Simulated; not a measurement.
# Ga2Pr2, PBE +U: a self-consistent calculation at fixed positions

Program: an electronic-structure code (development build), plane waves with its own PAW datasets. The cell matches entry 1523849 of the Crystallography Open Database, at 0.972 times its volume per atom.

## Input

Lengths are in Å, energies in eV and positions fractional. Keys for the starting density, mixing and convergence are left out.

```yaml
crystal:
  lattice:
    - [2.20535268, 5.61294951, 0.0]
    - [2.20535268, -5.61294951, 0.0]
    - [0.0, 0.0, -4.15608917]
  atoms:
    - { symbol: Ga, position: [0.356, 0.644, 0.75] }
    - { symbol: Ga, position: [0.644, 0.356, 0.25] }
    - { symbol: Pr, position: [0.075, 0.925, 0.75], spin: 2.0 }
    - { symbol: Pr, position: [0.925, 0.075, 0.25], spin: -2.0 }
kpoints:
  mp_grid: { grid: [5, 5, 4], shift: [0.0, 0.0, 0.5] }
magnetization:
  spin_polarized: true
scf:
  occupations: { method: fermi_dirac }
hamiltonian:
  pseudopotentials: { kind: paw }
  xc: pbe
  hubbard:
    projectors: all-electron-ortho-atomic
    sites: [{ species: Pr, l: f, u_eff: 4.62 }]
basis:
  ecutwfc: 420
```

## Result

- Free energy: -21433.5439 eV per cell, -5358.3860 eV per atom (its zero depends on the PAW datasets)
- Energy extrapolated to zero smearing: -21433.4991 eV per cell
- Valence electrons: 52
- k-points at the start of the run: 50 (the crystal's symmetry wasn't imposed)
- Spin: collinear
- Total spin moment of the cell: about 0.0 μB

Electrons near each atom are the smooth valence density's integral over a sphere (radii in Å: Ga 1.40, Pr 1.40). The spheres may overlap, only waves up to 11 Å⁻¹ are summed, and the values aren't ionic charges. The spin moments are the program's own, from other spheres that don't overlap.

| Atom | Electrons | Spin moment, μB |
|---|---|---|
| Ga 1 | 11.88 | -0.01 |
| Ga 2 | 11.88 | 0.01 |
| Pr 3 | 10.76 | 1.97 |
| Pr 4 | 10.76 | -1.97 |

Long-wave Fourier components of the smooth valence density, as its integral over the cell times exp(-iG·r), in electrons:

| h k l | d, Å | Re | Im |
|---|---|---|---|
| 1 -1 0 | 5.613 | 6.25 | 0.00 |
| 0 1 0 | 4.105 | 1.30 | 0.00 |
| 1 0 0 | 4.105 | 1.30 | 0.00 |
| 1 -1 1 | 3.340 | -8.35 | -0.01 |
| 1 -1 -1 | 3.340 | 8.35 | -0.01 |
| 0 1 1 | 2.921 | -18.8 | 0.00 |
| 0 1 -1 | 2.921 | 18.8 | 0.01 |
| 1 0 1 | 2.921 | 18.8 | 0.00 |
| 1 0 -1 | 2.921 | -18.8 | -0.01 |
| 1 -2 0 | 2.853 | 17.7 | 0.02 |
| 2 -1 0 | 2.853 | 17.7 | -0.02 |
| 2 -2 0 | 2.807 | -18.4 | 0.00 |
| 1 -2 1 | 2.352 | 13.6 | -0.01 |
| 1 -2 -1 | 2.352 | -13.6 | 0.00 |

This state isn't known to be the ground state. An open f shell has many self-consistent states, and a run often ends in a higher one.
